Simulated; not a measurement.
# Co4O8, RPBE: a self-consistent calculation at fixed positions

Program: an electronic-structure code (development build), plane waves with its own PAW datasets. The cell is a known structure type with other elements put in, then strained and with its atoms displaced. It was generated, and needn't be a real material.

## Input

Lengths are in Å, energies in eV and positions fractional. Keys for the starting density, mixing and convergence are left out.

```yaml
crystal:
  lattice:
    - [4.397753, 0.00865, -0.001279]
    - [0.00865, 4.372388, -0.003385]
    - [-0.001279, -0.003385, 4.390009]
  atoms:
    - { symbol: Co, position: [0.009127, 0.007983, 0.994288], spin: 3.0 }
    - { symbol: Co, position: [0.502459, 0.999134, 0.499795], spin: 3.0 }
    - { symbol: Co, position: [0.49948, 0.507071, 0.998045], spin: 3.0 }
    - { symbol: Co, position: [0.991519, 0.497819, 0.514372], spin: 3.0 }
    - { symbol: O, position: [0.3901, 0.385197, 0.385393], spin: 0.0 }
    - { symbol: O, position: [0.119165, 0.600556, 0.887727], spin: 0.0 }
    - { symbol: O, position: [0.890962, 0.101968, 0.608347], spin: 0.0 }
    - { symbol: O, position: [0.615501, 0.885985, 0.117923], spin: 0.0 }
    - { symbol: O, position: [0.616113, 0.621319, 0.600025], spin: 0.0 }
    - { symbol: O, position: [0.88975, 0.393349, 0.128379], spin: 0.0 }
    - { symbol: O, position: [0.112711, 0.900837, 0.402279], spin: 0.0 }
    - { symbol: O, position: [0.376551, 0.095748, 0.890922], spin: 0.0 }
kpoints:
  mp_grid: { grid: [4, 4, 4], shift: [0.0, 0.5, 0.0] }
magnetization:
  spin_polarized: true
scf:
  occupations: { method: fermi_dirac, width: 0.0709 }
hamiltonian:
  pseudopotentials: { kind: paw }
  xc: rpbe
basis:
  ecutwfc: 420
```

## Result

- Free energy: -25060.5286 eV per cell, -2088.3774 eV per atom (its zero depends on the PAW datasets)
- Energy extrapolated to zero smearing: -25060.4727 eV per cell
- Valence electrons: 116
- k-points at the start of the run: 32
- Spin: collinear
- Total spin moment of the cell: about 3.6 μB

Electrons near each atom are the smooth valence density's integral over a sphere (radii in Å: Co 1.39, O 0.95). The spheres may overlap, only waves up to 11 Å⁻¹ are summed, and the values aren't ionic charges. The spin moments are the program's own, from other spheres that don't overlap.

| Atom | Electrons | Spin moment, μB |
|---|---|---|
| Co 1 | 18.81 | 0.48 |
| Co 2 | 19.11 | 0.43 |
| Co 3 | 18.67 | 0.32 |
| Co 4 | 18.94 | 0.48 |
| O 5 | 5.76 | 0.26 |
| O 6 | 5.80 | 0.22 |
| O 7 | 5.81 | 0.09 |
| O 8 | 5.77 | 0.25 |
| O 9 | 5.82 | 0.23 |
| O 10 | 5.77 | 0.25 |
| O 11 | 5.77 | 0.10 |
| O 12 | 5.81 | 0.20 |

Long-wave Fourier components of the smooth valence density, as the integral over the cell of the density times exp(-iG·r), in electrons:

| h k l | d, Å | Re | Im |
|---|---|---|---|
| 1 0 0 | 4.398 | 0.20 | -0.23 |
| 0 0 1 | 4.390 | -0.85 | 1.27 |
| 0 1 0 | 4.372 | 0.57 | 0.19 |
| 1 0 -1 | 3.108 | -1.06 | -4.18 |
| 1 1 0 | 3.107 | -0.82 | -3.55 |
| 1 0 1 | 3.106 | 0.81 | -0.43 |
| 0 1 -1 | 3.100 | 0.29 | 0.14 |
| 0 1 1 | 3.096 | -1.15 | -0.15 |
| 1 -1 0 | 3.095 | 0.70 | 0.74 |
| 1 1 -1 | 2.538 | 32.0 | -0.71 |
| 1 1 1 | 2.534 | 31.7 | -1.06 |
| 1 -1 1 | 2.530 | 31.6 | 0.48 |
| 1 -1 -1 | 2.529 | 31.6 | 1.51 |
| 2 0 0 | 2.199 | 44.6 | -0.42 |

This state isn't known to be the ground state.
